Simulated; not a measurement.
# Ge2S2U2, RPBE: a self-consistent calculation at fixed positions

Program: an electronic-structure code (development build), plane waves with its own PAW datasets. The cell matches entry 1537526 of the Crystallography Open Database, at 1.050 times its volume per atom.

## Input

Lengths are in Å, energies in eV and positions fractional. Keys for the starting density, mixing and convergence are left out.

```yaml
crystal:
  lattice:
    - [3.87320439, 0.0, 0.0]
    - [0.0, 3.87320439, 0.0]
    - [0.0, 0.0, 8.4405205]
  atoms:
    - { symbol: Ge, position: [0.0, 0.5, 0.632] }
    - { symbol: Ge, position: [0.5, 0.0, 0.368] }
    - { symbol: S, position: [0.0, 0.0, 0.0] }
    - { symbol: S, position: [0.5, 0.5, 0.0] }
    - { symbol: U, position: [0.0, 0.5, 0.2888] }
    - { symbol: U, position: [0.5, 0.0, 0.7112] }
kpoints:
  mp_grid: { grid: [5, 5, 2], shift: [0.5, 0.5, 0.0] }
magnetization:
  spin_polarized: false
scf:
  occupations: { method: fermi_dirac }
  lower_state_search: "off"
hamiltonian:
  pseudopotentials: { kind: paw }
  xc: rpbe
basis:
  ecutwfc: 420
```

## Result

- Free energy: -38632.3380 eV per cell, -6438.7230 eV per atom (its zero depends on the PAW datasets)
- Energy extrapolated to zero smearing: -38632.1309 eV per cell
- Valence electrons: 68
- k-points at the start of the run: 12
- Spin: not polarised

Electrons near each atom are the smooth valence density's integral over a sphere (radii in Å: Ge 1.40, S 1.32, U 1.40). The spheres may overlap, only waves up to 11 Å⁻¹ are summed, and the values aren't ionic charges.

| Atom | Electrons |
|---|---|
| Ge 1 | 13.20 |
| Ge 2 | 13.20 |
| S 3 | 5.17 |
| S 4 | 5.17 |
| U 5 | 10.87 |
| U 6 | 10.87 |

Long-wave Fourier components of the smooth valence density, as the integral over the cell of the density times exp(-iG·r), in electrons:

| h k l | d, Å | Re | Im |
|---|---|---|---|
| 0 0 1 | 8.441 | -13.0 | 0.00 |
| 0 0 2 | 4.220 | -8.96 | 0.00 |
| 0 1 1 | 3.520 | 0.00 | -2.33 |
| 0 1 -1 | 3.520 | 0.00 | 2.33 |
| 1 0 1 | 3.520 | 0.00 | 2.33 |
| 1 0 -1 | 3.520 | 0.00 | -2.33 |
| 0 1 2 | 2.854 | 0.00 | 14.0 |
| 0 1 -2 | 2.854 | 0.00 | -14.0 |
| 1 0 2 | 2.854 | 0.00 | -14.0 |
| 1 0 -2 | 2.854 | 0.00 | 14.0 |
| 0 0 3 | 2.813 | 26.1 | 0.00 |
| 1 1 0 | 2.739 | -23.0 | 0.00 |
| 1 -1 0 | 2.739 | -23.0 | 0.00 |
| 1 1 1 | 2.605 | 17.8 | 0.00 |

This state isn't known to be the ground state.
